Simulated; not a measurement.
# Mo2O8Cl2Cu2, PBE +U: a self-consistent calculation at fixed positions

Program: an electronic-structure code (development build), plane waves with its own PAW datasets. The cell is a known structure type with other elements put in, at an estimated volume. It was generated, and needn't be a real material.

## Input

Lengths are in Å, energies in eV and positions fractional. Keys for the starting density, mixing and convergence are left out.

```yaml
crystal:
  lattice:
    - [6.75453976, 0.0, 0.0]
    - [0.0, 6.75453976, 0.0]
    - [0.0, 0.0, 5.14171108]
  atoms:
    - { symbol: Mo, position: [0.75, 0.25, 0.0], spin: -2.0 }
    - { symbol: Mo, position: [0.25, 0.75, 0.0], spin: -2.0 }
    - { symbol: O, position: [0.25, 0.9608, 0.2067] }
    - { symbol: O, position: [0.5392, 0.25, 0.2067] }
    - { symbol: O, position: [0.25, 0.5392, 0.2067] }
    - { symbol: O, position: [0.9608, 0.25, 0.2067] }
    - { symbol: O, position: [0.75, 0.0392, 0.7933] }
    - { symbol: O, position: [0.0392, 0.75, 0.7933] }
    - { symbol: O, position: [0.75, 0.4608, 0.7933] }
    - { symbol: O, position: [0.4608, 0.75, 0.7933] }
    - { symbol: Cl, position: [0.25, 0.25, 0.7091] }
    - { symbol: Cl, position: [0.75, 0.75, 0.2909] }
    - { symbol: Cu, position: [0.25, 0.25, 0.2704], spin: 0.0 }
    - { symbol: Cu, position: [0.75, 0.75, 0.7296], spin: 0.0 }
kpoints:
  mp_grid: { grid: [3, 3, 4], shift: [0.5, 0.5, 0.5] }
magnetization:
  spin_polarized: true
scf:
  occupations: { method: fermi_dirac, width: 0.0304 }
hamiltonian:
  pseudopotentials: { kind: paw }
  xc: pbe
  hubbard:
    projectors: all-electron-ortho-atomic
    sites:
      - { species: Cu, l: d, u: 4.94, j: 0.56 }
      - { species: Mo, l: d, u: 3.51, j: 0.98 }
basis:
  ecutwfc: 420
```

## Result

- Free energy: -29849.0132 eV per cell, -2132.0724 eV per atom (its zero depends on the PAW datasets)
- Valence electrons: 128
- Spin: collinear
- Total spin moment of the cell: about -4.0 μB

Electrons near each atom are the smooth valence density's integral over a sphere (radii in Å: Mo 1.40, O 0.95, Cl 1.28, Cu 1.40). The spheres may overlap, only waves up to 11 Å⁻¹ are summed, and the values aren't ionic charges. The spin moments are the program's own, from other spheres that don't overlap.

| Atom | Electrons | Spin moment, μB |
|---|---|---|
| Mo 1 | 14.25 | 0.00 |
| Mo 2 | 14.25 | 0.00 |
| O 3 | 5.70 | -0.17 |
| O 4 | 5.70 | -0.17 |
| O 5 | 5.70 | -0.17 |
| O 6 | 5.70 | -0.17 |
| O 7 | 5.70 | -0.17 |
| O 8 | 5.70 | -0.17 |
| O 9 | 5.70 | -0.17 |
| O 10 | 5.70 | -0.17 |
| Cl 11 | 6.12 | -0.30 |
| Cl 12 | 6.12 | -0.30 |
| Cu 13 | 18.81 | -0.80 |
| Cu 14 | 18.81 | -0.80 |

Long-wave Fourier components of the smooth valence density, as its integral over the cell times exp(-iG·r), in electrons:

| h k l | d, Å | Re | Im |
|---|---|---|---|
| 0 0 1 | 5.142 | 26.0 | 0.00 |
| 1 1 0 | 4.776 | -12.5 | 0.00 |
| 1 -1 0 | 4.776 | 12.5 | 0.00 |
| 0 1 1 | 4.091 | -37.4 | 0.00 |
| 0 1 -1 | 4.091 | 37.4 | 0.00 |
| 1 0 1 | 4.091 | -37.4 | 0.00 |
| 1 0 -1 | 4.091 | 37.4 | 0.00 |
| 1 1 1 | 3.499 | 25.7 | 0.00 |
| 1 1 -1 | 3.499 | 25.7 | 0.00 |
| 1 -1 1 | 3.499 | -25.7 | 0.00 |
| 1 -1 -1 | 3.499 | -25.7 | 0.00 |
| 0 2 0 | 3.377 | -56.9 | 0.00 |
| 2 0 0 | 3.377 | -56.9 | 0.00 |
| 0 2 1 | 2.823 | -9.37 | 0.00 |

This state isn't known to be the ground state.
